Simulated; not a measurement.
# Sb4As2B4, r2SCAN0: a self-consistent calculation at fixed positions

Program: an electronic-structure code (development build), plane waves with its own PAW datasets. The cell is a known structure type with other elements put in, at an estimated volume. It was generated, and needn't be a real material.

## Input

Lengths are in Å, energies in eV and positions fractional. Keys for the starting density, mixing and convergence are left out.

```yaml
crystal:
  lattice:
    - [0.0, 3.56457, 0.0]
    - [4.839496, -1.782285, 0.0]
    - [-0.042462, 1.782285, -10.171171]
  atoms:
    - { symbol: Sb, position: [0.9548, 0.7341, 0.8245] }
    - { symbol: Sb, position: [0.0452, 0.2659, 0.1755] }
    - { symbol: Sb, position: [0.8119, 0.2259, 0.6021] }
    - { symbol: Sb, position: [0.1881, 0.7741, 0.3979] }
    - { symbol: As, position: [0.3942, 0.7728, 0.9844] }
    - { symbol: As, position: [0.6058, 0.2272, 0.0156] }
    - { symbol: B, position: [0.2114, 0.1852, 0.7624] }
    - { symbol: B, position: [0.7886, 0.8148, 0.2376] }
    - { symbol: B, position: [0.5937, 0.779, 0.5916] }
    - { symbol: B, position: [0.4063, 0.221, 0.4084] }
kpoints:
  mp_grid: { grid: [3, 2, 1], shift: [0, 0, 0] }
magnetization:
  spin_polarized: false
scf:
  occupations: { method: fermi_dirac }
hamiltonian:
  pseudopotentials: { kind: paw }
  xc: r2scan0
basis:
  ecutwfc: 500
```

## Result

The hybrid ran on the mesh above. Its free energy and density were then corrected to a 5×4×2 mesh, by adding the change that an r2SCAN run showed between the two meshes.

- Free energy: -36334.3851 eV per cell, -3633.4385 eV per atom (its zero depends on the PAW datasets)
- Valence electrons: 102
- k-points at the start of the run: 4
- Spin: not polarised

Electrons near each atom are the smooth valence density's integral over a sphere (radii in Å: Sb 1.40, As 1.40, B 1.15). The spheres may overlap, only waves up to 11 Å⁻¹ are summed, and the values aren't ionic charges.

| Atom | Electrons |
|---|---|
| Sb 1 | 13.36 |
| Sb 2 | 13.36 |
| Sb 3 | 13.25 |
| Sb 4 | 13.25 |
| As 5 | 14.56 |
| As 6 | 14.56 |
| B 7 | 2.44 |
| B 8 | 2.44 |
| B 9 | 2.38 |
| B 10 | 2.38 |

Long-wave Fourier components of the smooth valence density, as its integral over the cell times exp(-iG·r), in electrons:

| h k l | d, Å | Re | Im |
|---|---|---|---|
| 0 0 1 | 10.171 | 14.4 | 0.00 |
| 0 0 2 | 5.086 | 14.9 | 0.00 |
| 0 1 0 | 4.840 | 7.25 | 0.00 |
| 0 1 -1 | 4.377 | 6.66 | 0.00 |
| 0 1 1 | 4.363 | -8.16 | 0.00 |
| 0 1 -2 | 3.513 | 39.8 | 0.00 |
| 0 1 2 | 3.498 | -31.6 | 0.00 |
| 0 0 3 | 3.390 | 8.08 | 0.00 |
| 1 0 0 | 3.301 | 6.97 | 0.00 |
| 1 -1 1 | 3.301 | 6.95 | 0.00 |
| 1 0 1 | 3.300 | -24.1 | 0.00 |
| 1 -1 0 | 3.300 | -24.1 | 0.00 |
| 1 0 -1 | 3.002 | -0.28 | 0.00 |
| 1 -1 2 | 3.002 | -0.29 | 0.00 |

This state isn't known to be the ground state.
